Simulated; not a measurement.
# Mg6Ir2, PBE with spin-orbit coupling: a self-consistent calculation at fixed positions

Program: an electronic-structure code (development build), plane waves with its own PAW datasets. The cell is strained, with displaced atoms. It was generated, and needn't be a real material.

## Input

Lengths are in Å, energies in eV and positions fractional. Keys for the starting density, mixing and convergence are left out.

```yaml
crystal:
  lattice:
    - [4.480134, -0.037674, -0.06977]
    - [-2.272694, 3.840208, 0.084756]
    - [-0.126211, 0.104172, 7.738836]
  atoms:
    - { symbol: Mg, position: [0.256943, 0.60621, 0.580006] }
    - { symbol: Mg, position: [0.623857, 0.32249, 0.108834] }
    - { symbol: Mg, position: [0.337795, 0.663797, 0.914063] }
    - { symbol: Mg, position: [0.613981, 0.331537, 0.384161] }
    - { symbol: Mg, position: [0.97956, 0.942441, 0.24779] }
    - { symbol: Mg, position: [0.015129, 0.979373, 0.775237] }
    - { symbol: Ir, position: [0.347804, 0.668483, 0.242659], spin: 1, spin_axis: [-0.01631, 0.01346, 0.99978] }
    - { symbol: Ir, position: [0.684251, 0.364967, 0.749737], spin: 1, spin_axis: [-0.01631, 0.01346, 0.99978] }
kpoints:
  mp_grid: { grid: [5, 5, 3], shift: [0.5, 0.0, 0.0] }
magnetization:
  noncollinear: true
  spin_orbit: true
scf:
  occupations: { method: cold, width: 0.0146 }
hamiltonian:
  pseudopotentials: { kind: paw_fr }
  xc: pbe
basis:
  ecutwfc: 420
```

## Result

- Free energy: -35476.8608 eV per cell, -4434.6076 eV per atom (its zero depends on the PAW datasets)
- Energy extrapolated to zero smearing: -35476.8608 eV per cell
- Valence electrons: 94
- k-points at the start of the run: 75
- Spin: spinor wavefunctions, with every site's spin moment under 0.01 μB

Electrons near each atom are the smooth valence density's integral over a sphere (radii in Å: Mg 1.40, Ir 1.40). The spheres may overlap, only waves up to 11 Å⁻¹ are summed, and the values aren't ionic charges.

| Atom | Electrons |
|---|---|
| Mg 1 | 9.24 |
| Mg 2 | 9.45 |
| Mg 3 | 9.31 |
| Mg 4 | 9.45 |
| Mg 5 | 9.53 |
| Mg 6 | 9.45 |
| Ir 7 | 16.25 |
| Ir 8 | 16.10 |

Long-wave Fourier components of the smooth valence density, as its integral over the cell times exp(-iG·r), in electrons:

| h k l | d, Å | Re | Im |
|---|---|---|---|
| 0 0 1 | 7.734 | 2.39 | -2.91 |
| 1 -1 0 | 3.891 | -7.48 | -5.45 |
| 0 0 2 | 3.867 | -29.6 | 1.47 |
| 1 0 0 | 3.836 | -12.4 | -2.37 |
| 0 1 0 | 3.820 | -16.5 | 3.03 |
| 1 -1 -1 | 3.534 | -3.61 | 1.95 |
| 0 1 1 | 3.461 | 8.93 | -0.20 |
| 1 0 -1 | 3.456 | 2.31 | -6.06 |
| 1 -1 1 | 3.421 | 5.68 | -0.84 |
| 1 0 1 | 3.418 | -6.29 | 7.92 |
| 0 1 -1 | 3.390 | -2.60 | 3.69 |
| 1 -1 -2 | 2.800 | -10.3 | 3.34 |
| 0 1 2 | 2.754 | -9.09 | 2.15 |
| 1 0 -2 | 2.743 | -7.00 | -5.24 |

This state isn't known to be the ground state.
